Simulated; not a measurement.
# CO2AsF2H3, BLYP: a self-consistent calculation at fixed positions

Program: an electronic-structure code (development build), plane waves with its own PAW datasets. The system is an isolated atom, molecule or cluster in a periodic box.

## Input

Lengths are in Å, energies in eV and positions fractional. Keys for the starting density, mixing and convergence are left out.

```yaml
crystal:
  lattice:
    - [12.655667, 0.0, 0.0]
    - [0.0, 14.01997, 0.0]
    - [0.0, 0.0, 13.748752]
  atoms:
    - { symbol: C, position: [0.470959798, 0.564634546, 0.504316085] }
    - { symbol: O, position: [0.409528413, 0.630323375, 0.444597054] }
    - { symbol: O, position: [0.4340216, 0.471808538, 0.482351054] }
    - { symbol: As, position: [0.510364615, 0.386683494, 0.561684015] }
    - { symbol: F, position: [0.451758101, 0.591271237, 0.593052313] }
    - { symbol: F, position: [0.570246733, 0.579053489, 0.479690786] }
    - { symbol: H, position: [0.423629097, 0.612142445, 0.376969145] }
    - { symbol: H, position: [0.56692245, 0.461175726, 0.623030855] }
    - { symbol: H, position: [0.590471587, 0.369676625, 0.485983186] }
kpoints:
  mp_grid: { grid: [1, 1, 1], shift: [0.0, 0.0, 0.0] }
magnetization:
  spin_polarized: false
scf:
  occupations: { method: fixed }
  lower_state_search: "off"
hamiltonian:
  pseudopotentials: { kind: paw }
  xc: blyp
basis:
  ecutwfc: 420
```

## Result

- Free energy: -7923.2959 eV per cell, -880.3662 eV per atom (its zero depends on the PAW datasets)
- Valence electrons: 48
- k-points at the start of the run: 1
- Spin: not polarised

Electrons near each atom are the smooth valence density's integral over a sphere (radii in Å: C 1.06, O 0.95, As 1.40, F 0.96, H 0.66). The spheres may overlap, only waves up to 11 Å⁻¹ are summed, and the values aren't ionic charges.

| Atom | Electrons |
|---|---|
| C 1 | 5.87 |
| O 2 | 5.92 |
| O 3 | 5.83 |
| As 4 | 14.52 |
| F 5 | 6.91 |
| F 6 | 6.89 |
| H 7 | 1.02 |
| H 8 | 0.71 |
| H 9 | 0.75 |

Long-wave Fourier components of the smooth valence density, as the integral over the cell of the density times exp(-iG·r), in electrons:

| h k l | d, Å | Re | Im |
|---|---|---|---|
| 0 1 0 | 14.020 | -38.7 | 2.07 |
| 0 0 1 | 13.749 | -43.9 | 5.82 |
| 1 0 0 | 12.656 | -44.0 | -4.06 |
| 0 1 1 | 9.816 | 39.1 | -6.49 |
| 0 1 -1 | 9.816 | 31.8 | 2.86 |
| 1 1 0 | 9.394 | 38.6 | 2.12 |
| 1 -1 0 | 9.394 | 32.3 | 4.22 |
| 1 0 1 | 9.311 | 39.5 | -2.45 |
| 1 0 -1 | 9.311 | 40.8 | 9.52 |
| 1 1 1 | 7.756 | -38.1 | 2.98 |
| 1 1 -1 | 7.756 | -32.2 | -6.78 |
| 1 -1 1 | 7.756 | -26.1 | 0.99 |
| 1 -1 -1 | 7.756 | -33.5 | -8.31 |
| 0 2 0 | 7.010 | 16.5 | -3.86 |

This state isn't known to be the ground state.
